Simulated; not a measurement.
# Pa2Na6F16, r2SCAN: a self-consistent calculation at fixed positions

Program: an electronic-structure code (development build), plane waves with its own PAW datasets. The cell is disordered. It was generated, and needn't be a real material.

## Input

Lengths are in Å, energies in eV and positions fractional. Keys for the starting density, mixing and convergence are left out.

```yaml
crystal:
  lattice:
    - [8.558394, 0.404586, -0.264724]
    - [-0.360059, 6.379576, -1.02003]
    - [-1.019474, 3.721363, 6.056881]
  atoms:
    - { symbol: Pa, position: [0.099024, 0.897053, 0.941642] }
    - { symbol: Pa, position: [0.502483, 0.137803, 0.393528] }
    - { symbol: Na, position: [0.165953, 0.431302, 0.378492] }
    - { symbol: Na, position: [0.713799, 0.697662, 0.790303] }
    - { symbol: Na, position: [0.144643, 0.915463, 0.45239] }
    - { symbol: Na, position: [0.417629, 0.393503, 0.763237] }
    - { symbol: Na, position: [0.031725, 0.463866, 0.75933] }
    - { symbol: Na, position: [0.645991, 0.965041, 0.059991] }
    - { symbol: F, position: [0.384902, 0.871346, 0.161387] }
    - { symbol: F, position: [0.901573, 0.290726, 0.334089] }
    - { symbol: F, position: [0.529842, 0.5363, 0.43196] }
    - { symbol: F, position: [0.307118, 0.147671, 0.0629] }
    - { symbol: F, position: [0.779975, 0.304953, 0.853615] }
    - { symbol: F, position: [0.725289, 0.629388, 0.478617] }
    - { symbol: F, position: [0.796801, 0.351732, 0.58657] }
    - { symbol: F, position: [0.289778, 0.702586, 0.796111] }
    - { symbol: F, position: [0.818441, 0.30216, 0.096467] }
    - { symbol: F, position: [0.963704, 0.494853, 0.069285] }
    - { symbol: F, position: [0.659937, 0.488026, 0.175484] }
    - { symbol: F, position: [0.813182, 0.079745, 0.787408] }
    - { symbol: F, position: [0.641007, 0.224294, 0.703682] }
    - { symbol: F, position: [0.921873, 0.995816, 0.179602] }
    - { symbol: F, position: [0.041057, 0.221017, 0.122228] }
    - { symbol: F, position: [0.367994, 0.559932, 0.081374] }
kpoints:
  mp_grid: { grid: [2, 3, 3], shift: [0.0, 0.0, 0.0] }
magnetization:
  spin_polarized: false
scf:
  occupations: { method: fermi_dirac }
  lower_state_search: "off"
hamiltonian:
  pseudopotentials: { kind: paw }
  xc: r2scan
basis:
  ecutwfc: 500
```

## Result

- Free energy: -49175.6625 eV per cell, -2048.9859 eV per atom (its zero depends on the PAW datasets)
- Energy extrapolated to zero smearing: -49175.3001 eV per cell
- Valence electrons: 192
- k-points at the start of the run: 10
- Spin: not polarised

Electrons near each atom are the smooth valence density's integral over a sphere (radii in Å: Pa 1.40, Na 1.40, F 0.96). The spheres may overlap, only waves up to 11 Å⁻¹ are summed, and the values aren't ionic charges.

| Atom | Electrons |
|---|---|
| Pa 1 | 9.37 |
| Pa 2 | 9.37 |
| Na 3 | 8.24 |
| Na 4 | 8.20 |
| Na 5 | 8.25 |
| Na 6 | 8.24 |
| Na 7 | 8.24 |
| Na 8 | 8.21 |
| F 9 | 6.70 |
| F 10 | 6.61 |
| F 11 | 6.64 |
| F 12 | 6.72 |
| F 13 | 6.72 |
| F 14 | 6.59 |
| F 15 | 6.64 |
| F 16 | 6.68 |
| F 17 | 6.61 |
| F 18 | 6.70 |
| F 19 | 6.63 |
| F 20 | 6.77 |
| F 21 | 6.82 |
| F 22 | 6.67 |
| F 23 | 6.69 |
| F 24 | 6.64 |

Long-wave Fourier components of the smooth valence density, as its integral over the cell times exp(-iG·r), in electrons:

| h k l | d, Å | Re | Im |
|---|---|---|---|
| 1 0 0 | 8.470 | 5.18 | 18.1 |
| 0 0 1 | 6.547 | 20.4 | -6.13 |
| 0 1 0 | 5.960 | -15.1 | -24.7 |
| 0 1 1 | 5.632 | 8.01 | -7.97 |
| 1 0 -1 | 5.614 | 21.2 | -1.69 |
| 1 1 0 | 5.008 | 22.9 | -17.1 |
| 1 -1 -1 | 4.871 | -10.6 | 20.2 |
| 1 0 1 | 4.833 | -0.48 | -4.73 |
| 1 -1 0 | 4.751 | -15.9 | 2.10 |
| 1 1 1 | 4.527 | -17.8 | 6.72 |
| 2 0 0 | 4.235 | -10.7 | 1.90 |
| 2 0 -1 | 3.835 | -4.62 | 36.7 |
| 0 1 -1 | 3.741 | 15.7 | 9.87 |
| 1 1 -1 | 3.590 | 19.2 | -7.38 |

This state isn't known to be the ground state.
